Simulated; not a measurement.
# O6W2, r2SCANh: a self-consistent calculation at fixed positions

Program: an electronic-structure code (development build), plane waves with its own PAW datasets. The cell is strained, with displaced atoms. It was generated, and needn't be a real material.

## Input

Lengths are in Å, energies in eV and positions fractional. Keys for the starting density, mixing and convergence are left out.

```yaml
crystal:
  lattice:
    - [5.7201295, 0.00570735, -0.00491133]
    - [0.00570735, 5.68650242, 0.0031163]
    - [-0.00330927, 0.00209977, 3.85277705]
  atoms:
    - { symbol: O, position: [0.24615903, 0.2539533, 0.48284451] }
    - { symbol: O, position: [0.75422833, 0.7484153, 0.51184381] }
    - { symbol: W, position: [0.25012219, 0.25102915, 0.94044031] }
    - { symbol: W, position: [0.74894335, 0.74788161, 0.06425723] }
    - { symbol: O, position: [0.99139661, 0.99755991, 0.98444925] }
    - { symbol: O, position: [0.49895943, 0.99441522, 0.00992148] }
    - { symbol: O, position: [0.50785127, 0.50939579, 0.0027166] }
    - { symbol: O, position: [0.00018665, 0.50444628, 0.01001164] }
kpoints:
  mp_grid: { grid: [2, 2, 3], shift: [0, 0, 0] }
magnetization:
  spin_polarized: false
scf:
  occupations: { method: cold, width: 0.0547 }
hamiltonian:
  pseudopotentials: { kind: paw }
  xc: r2scanh
basis:
  ecutwfc: 500
```

## Result

The hybrid ran on the mesh above. Its free energy and density were then corrected to a 3×3×5 mesh, by adding the change that an r2SCAN run showed between the two meshes.

- Free energy: -24201.9239 eV per cell, -3025.2405 eV per atom (its zero depends on the PAW datasets)
- Valence electrons: 64
- k-points at the start of the run: 8
- Spin: not polarised

Electrons near each atom are the smooth valence density's integral over a sphere (radii in Å: O 0.95, W 1.40). The spheres may overlap, only waves up to 11 Å⁻¹ are summed, and the values aren't ionic charges.

| Atom | Electrons |
|---|---|
| O 1 | 5.83 |
| O 2 | 5.87 |
| W 3 | 12.66 |
| W 4 | 13.09 |
| O 5 | 5.67 |
| O 6 | 5.68 |
| O 7 | 5.70 |
| O 8 | 5.68 |

Long-wave Fourier components of the smooth valence density, as the integral over the cell of the density times exp(-iG·r), in electrons:

| h k l | d, Å | Re | Im |
|---|---|---|---|
| 1 0 0 | 5.720 | 0.21 | 0.57 |
| 0 1 0 | 5.686 | -0.39 | 0.81 |
| 1 1 0 | 4.037 | -28.3 | -0.31 |
| 1 -1 0 | 4.029 | 28.2 | 0.32 |
| 0 0 1 | 3.853 | 26.4 | -0.65 |
| 1 0 -1 | 3.198 | -5.21 | -0.20 |
| 1 0 1 | 3.193 | 4.59 | 0.90 |
| 0 1 1 | 3.191 | 4.94 | 1.11 |
| 0 1 -1 | 3.188 | -4.92 | -0.03 |
| 2 0 0 | 2.860 | -4.57 | 0.01 |
| 0 2 0 | 2.843 | -4.54 | -0.30 |
| 1 1 -1 | 2.788 | -3.31 | -1.58 |
| 1 -1 -1 | 2.787 | 3.41 | -0.39 |
| 1 1 1 | 2.787 | -3.53 | 0.81 |

This state isn't known to be the ground state.
